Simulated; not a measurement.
# RbF3V, r2SCANh: a self-consistent calculation at fixed positions

Program: an electronic-structure code (development build), plane waves with its own PAW datasets. The cell is strained, with displaced atoms. It was generated, and needn't be a real material.

## Input

Lengths are in Å, energies in eV and positions fractional. Keys for the starting density, mixing and convergence are left out.

```yaml
crystal:
  lattice:
    - [4.314519, 0.021769, 0.045781]
    - [0.021769, 4.202145, 0.006647]
    - [0.045781, 0.006647, 4.267589]
  atoms:
    - { symbol: Rb, position: [0.008162, 0.003865, 0.993861], spin: 0.0 }
    - { symbol: F, position: [0.504107, 0.514764, 0.976395], spin: 0.0 }
    - { symbol: F, position: [0.004402, 0.511377, 0.514468], spin: 0.0 }
    - { symbol: F, position: [0.507335, 0.010408, 0.482625], spin: 0.0 }
    - { symbol: V, position: [0.519992, 0.486541, 0.494152], spin: 2.0 }
kpoints:
  mp_grid: { grid: [3, 3, 3], shift: [0, 0, 0] }
magnetization:
  spin_polarized: true
scf:
  occupations: { method: fermi_dirac }
hamiltonian:
  pseudopotentials: { kind: paw }
  xc: r2scanh
basis:
  ecutwfc: 500
```

## Result

The hybrid ran on the mesh above. Its free energy and density were then corrected to a 4×4×4 mesh, by adding the change that an r2SCAN run showed between the two meshes.

- Free energy: -8630.0013 eV per cell, -1726.0003 eV per atom (its zero depends on the PAW datasets)
- Valence electrons: 43
- k-points at the start of the run: 14
- Spin: collinear
- Total spin moment of the cell: about 3.0 μB

Electrons near each atom are the smooth valence density's integral over a sphere (radii in Å: Rb 1.40, F 0.96, V 1.40). The spheres may overlap, only waves up to 11 Å⁻¹ are summed, and the values aren't ionic charges. The spin moments are the program's own, from other spheres that don't overlap.

| Atom | Electrons | Spin moment, μB |
|---|---|---|
| Rb 1 | 7.46 | 0.00 |
| F 2 | 6.76 | 0.02 |
| F 3 | 6.75 | 0.02 |
| F 4 | 6.77 | 0.03 |
| V 5 | 12.08 | 2.22 |

Long-wave Fourier components of the smooth valence density, as its integral over the cell times exp(-iG·r), in electrons:

| h k l | d, Å | Re | Im |
|---|---|---|---|
| 1 0 0 | 4.314 | -10.4 | 1.25 |
| 0 0 1 | 4.267 | -10.5 | 0.69 |
| 0 1 0 | 4.202 | -10.4 | -0.36 |
| 1 0 1 | 3.066 | 7.19 | -0.49 |
| 1 1 0 | 3.025 | 7.06 | -0.15 |
| 1 0 -1 | 3.002 | 6.89 | -1.98 |
| 0 1 1 | 2.998 | 6.86 | -0.38 |
| 1 -1 0 | 2.995 | 6.77 | -1.85 |
| 0 1 -1 | 2.990 | 7.18 | 2.55 |
| 1 1 1 | 2.488 | 10.5 | -0.88 |
| 1 -1 1 | 2.466 | 10.4 | 2.76 |
| 1 1 -1 | 2.448 | 10.1 | -2.18 |
| 1 -1 -1 | 2.437 | 10.5 | 1.40 |
| 2 0 0 | 2.157 | 21.4 | -2.68 |

This state isn't known to be the ground state. A hybrid can settle in a wrong state on a partly filled d or f shell, so these values are doubtful.
